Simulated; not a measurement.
# FeY6Bi2, r2SCAN: a self-consistent calculation at fixed positions

Program: an electronic-structure code (development build), plane waves with its own PAW datasets. The cell is a known structure type with other elements put in, at an estimated volume. It was generated, and needn't be a real material.

## Input

Lengths are in Å, energies in eV and positions fractional. Keys for the starting density, mixing and convergence are left out.

```yaml
crystal:
  lattice:
    - [8.259418, 0.0, 0.0]
    - [-4.129709, 7.15287, 0.0]
    - [0.0, 0.0, 4.183512]
  atoms:
    - { symbol: Fe, position: [0.0, 0.0, 0.5] }
    - { symbol: "Y", position: [0.235, 0.0, 0.0] }
    - { symbol: "Y", position: [0.765, 0.765, 0.0] }
    - { symbol: "Y", position: [0.0, 0.235, 0.0] }
    - { symbol: "Y", position: [0.601, 0.0, 0.5] }
    - { symbol: "Y", position: [0.399, 0.399, 0.5] }
    - { symbol: "Y", position: [0.0, 0.601, 0.5] }
    - { symbol: Bi, position: [0.3333, 0.6667, 0.0] }
    - { symbol: Bi, position: [0.6667, 0.3333, 0.0] }
kpoints:
  mp_grid: { grid: [3, 3, 4], shift: [0.0, 0.0, 0.5] }
magnetization:
  spin_polarized: false
scf:
  occupations: { method: fermi_dirac }
  lower_state_search: "off"
hamiltonian:
  pseudopotentials: { kind: paw }
  xc: r2scan
basis:
  ecutwfc: 500
```

## Result

- Free energy: -52470.4808 eV per cell, -5830.0534 eV per atom (its zero depends on the PAW datasets)
- Energy extrapolated to zero smearing: -52470.3365 eV per cell
- Valence electrons: 112
- k-points at the start of the run: 8
- Spin: not polarised

Electrons near each atom are the smooth valence density's integral over a sphere (radii in Å: Fe 1.40, Y 1.40, Bi 1.40). The spheres may overlap, only waves up to 11 Å⁻¹ are summed, and the values aren't ionic charges.

| Atom | Electrons |
|---|---|
| Fe 1 | 15.58 |
| Y 2 | 8.90 |
| Y 3 | 8.91 |
| Y 4 | 8.90 |
| Y 5 | 8.80 |
| Y 6 | 8.80 |
| Y 7 | 8.80 |
| Bi 8 | 13.09 |
| Bi 9 | 13.09 |

Long-wave Fourier components of the smooth valence density, as its integral over the cell times exp(-iG·r), in electrons:

| h k l | d, Å | Re | Im |
|---|---|---|---|
| 1 0 0 | 7.153 | 7.37 | 0.00 |
| 0 1 0 | 7.153 | 7.37 | 0.00 |
| 1 -1 0 | 7.153 | 7.35 | 0.00 |
| 0 0 1 | 4.184 | 7.70 | 0.00 |
| 1 1 0 | 4.130 | 19.5 | 2.34 |
| 2 -1 0 | 4.130 | 19.5 | -2.34 |
| 1 -2 0 | 4.130 | 19.5 | 2.34 |
| 0 1 1 | 3.611 | -10.8 | 0.00 |
| 0 1 -1 | 3.611 | -10.8 | 0.00 |
| 1 0 1 | 3.611 | -10.8 | 0.00 |
| 1 0 -1 | 3.611 | -10.8 | 0.00 |
| 1 -1 1 | 3.611 | -10.8 | 0.00 |
| 1 -1 -1 | 3.611 | -10.8 | 0.00 |
| 2 0 0 | 3.576 | 6.94 | 0.00 |

This state isn't known to be the ground state.
